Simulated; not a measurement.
# LaBi2O4I, a composed functional: a self-consistent calculation at fixed positions

Program: an electronic-structure code (development build), plane waves with its own PAW datasets. The cell is strained, with displaced atoms. It was generated, and needn't be a real material.

## Input

Lengths are in Å, energies in eV and positions fractional. Keys for the starting density, mixing and convergence are left out.

```yaml
crystal:
  lattice:
    - [4.074508, 0.002044, -0.025519]
    - [0.002044, 3.922717, -0.014461]
    - [-0.061587, -0.034901, 9.315512]
  atoms:
    - { symbol: La, position: [0.977784, 0.060455, 0.019117] }
    - { symbol: Bi, position: [0.511405, 0.520776, 0.732454] }
    - { symbol: Bi, position: [0.473377, 0.531198, 0.258047] }
    - { symbol: O, position: [0.484109, 0.004374, 0.846478] }
    - { symbol: O, position: [0.995658, 0.526552, 0.863718] }
    - { symbol: O, position: [0.535264, 0.976978, 0.172788] }
    - { symbol: O, position: [0.993715, 0.532707, 0.158192] }
    - { symbol: I, position: [0.971967, 0.01625, 0.497571] }
kpoints:
  mp_grid: { grid: [5, 5, 2], shift: [0.0, 0.5, 0.5] }
magnetization:
  spin_polarized: false
scf:
  occupations: { method: fermi_dirac }
  lower_state_search: "off"
hamiltonian:
  pseudopotentials: { kind: paw }
  xc:
    exchange: { pbe: { weight: 1.0, kappa: 0.973, mu: 0.2102 } }
    correlation: lda
basis:
  ecutwfc: 420
```

## Result

- Free energy: -41147.8076 eV per cell, -5143.4759 eV per atom (its zero depends on the PAW datasets)
- Energy extrapolated to zero smearing: -41147.8076 eV per cell
- Valence electrons: 82
- k-points at the start of the run: 25
- Spin: not polarised

Electrons near each atom are the smooth valence density's integral over a sphere (radii in Å: La 1.40, Bi 1.40, O 0.95, I 1.40). The spheres may overlap, only waves up to 11 Å⁻¹ are summed, and the values aren't ionic charges.

| Atom | Electrons |
|---|---|
| La 1 | 8.38 |
| Bi 2 | 12.66 |
| Bi 3 | 12.98 |
| O 4 | 5.70 |
| O 5 | 5.69 |
| O 6 | 5.85 |
| O 7 | 5.80 |
| I 8 | 15.20 |

Long-wave Fourier components of the smooth valence density, as the integral over the cell of the density times exp(-iG·r), in electrons:

| h k l | d, Å | Re | Im |
|---|---|---|---|
| 0 0 1 | 9.315 | 4.54 | -2.27 |
| 0 0 2 | 4.657 | -9.39 | -1.39 |
| 1 0 0 | 4.074 | -1.26 | 3.09 |
| 0 1 0 | 3.923 | -1.45 | 2.24 |
| 1 0 -1 | 3.751 | -3.07 | 0.20 |
| 1 0 1 | 3.715 | -4.33 | -1.97 |
| 0 1 -1 | 3.625 | -7.15 | 1.09 |
| 0 1 1 | 3.606 | -4.54 | -0.30 |
| 0 0 3 | 3.105 | -20.1 | 1.85 |
| 1 0 -2 | 3.086 | 30.2 | 2.67 |
| 1 0 2 | 3.047 | 33.1 | 2.65 |
| 0 1 -2 | 3.011 | 27.0 | -6.27 |
| 0 1 2 | 2.989 | 27.8 | -5.26 |
| 1 1 0 | 2.827 | 10.2 | -0.45 |

This state isn't known to be the ground state.
